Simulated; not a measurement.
# NiF8B2, r2SCAN: a self-consistent calculation at fixed positions

Program: an electronic-structure code (development build), plane waves with its own PAW datasets. The cell is a slab in vacuum. It was generated, and needn't be a real material.

## Input

Lengths are in Å, energies in eV and positions fractional. Keys for the starting density, mixing and convergence are left out.

```yaml
crystal:
  lattice:
    - [6.252262, 0.0, 0.0]
    - [1.569166, 4.143802, 0.0]
    - [0.0, 0.0, 14.764632]
  atoms:
    - { symbol: Ni, position: [0.776232, 0.084684, 0.209056], spin: 2.0 }
    - { symbol: F, position: [0.094549, 0.12231, 0.094969], spin: 0.0 }
    - { symbol: F, position: [0.76188, 0.928345, 0.035589], spin: 0.0 }
    - { symbol: F, position: [0.371743, 0.226969, 0.1445], spin: 0.0 }
    - { symbol: F, position: [0.148638, 0.985014, 0.278495], spin: 0.0 }
    - { symbol: F, position: [0.204197, 0.48489, 0.027499], spin: 0.0 }
    - { symbol: F, position: [0.492705, 0.653386, 0.256429], spin: 0.0 }
    - { symbol: F, position: [0.670872, 0.584437, 0.098399], spin: 0.0 }
    - { symbol: F, position: [0.048567, 0.550438, 0.161656], spin: 0.0 }
    - { symbol: B, position: [0.175722, 0.369836, 0.106571], spin: 0.0 }
    - { symbol: B, position: [0.669217, 0.722179, 0.017365], spin: 0.0 }
kpoints:
  mp_grid: { grid: [3, 4, 1], shift: [0.0, 0.5, 0.0] }
magnetization:
  spin_polarized: true
scf:
  occupations: { method: fermi_dirac }
hamiltonian:
  pseudopotentials: { kind: paw }
  xc: r2scan
basis:
  ecutwfc: 500
```

## Result

- Free energy: -12630.0879 eV per cell, -1148.1898 eV per atom (its zero depends on the PAW datasets)
- Energy extrapolated to zero smearing: -12630.0457 eV per cell
- Valence electrons: 80
- k-points at the start of the run: 6
- Spin: collinear
- Total spin moment of the cell: about 2.0 μB

Electrons near each atom are the smooth valence density's integral over a sphere (radii in Å: Ni 1.38, F 0.96, B 1.15). The spheres may overlap, only waves up to 11 Å⁻¹ are summed, and the values aren't ionic charges. The spin moments are the program's own, from other spheres that don't overlap.

| Atom | Electrons | Spin moment, μB |
|---|---|---|
| Ni 1 | 16.23 | 1.70 |
| F 2 | 6.89 | 0.02 |
| F 3 | 6.90 | -0.02 |
| F 4 | 6.96 | 0.01 |
| F 5 | 6.44 | 0.56 |
| F 6 | 6.93 | 0.00 |
| F 7 | 6.47 | 0.48 |
| F 8 | 6.86 | -0.02 |
| F 9 | 7.02 | 0.01 |
| B 10 | 8.50 | 0.00 |
| B 11 | 4.94 | -0.13 |

Long-wave Fourier components of the smooth valence density, as its integral over the cell times exp(-iG·r), in electrons:

| h k l | d, Å | Re | Im |
|---|---|---|---|
| 0 0 1 | 14.765 | 40.9 | -54.9 |
| 0 0 2 | 7.382 | -12.1 | -38.7 |
| 1 0 0 | 5.847 | 6.35 | 5.30 |
| 1 0 1 | 5.436 | 9.53 | -0.69 |
| 1 0 -1 | 5.436 | 0.09 | 6.60 |
| 0 0 3 | 4.921 | -10.7 | -2.25 |
| 1 0 2 | 4.583 | 5.91 | -9.57 |
| 1 0 -2 | 4.583 | -2.97 | 0.58 |
| 0 1 0 | 4.144 | 7.44 | -4.83 |
| 1 1 0 | 4.143 | 1.09 | 7.82 |
| 0 1 1 | 3.990 | -8.16 | -12.7 |
| 0 1 -1 | 3.990 | 2.81 | 5.96 |
| 1 1 1 | 3.989 | -7.14 | 1.26 |
| 1 1 -1 | 3.989 | -13.0 | 15.9 |

This state isn't known to be the ground state.
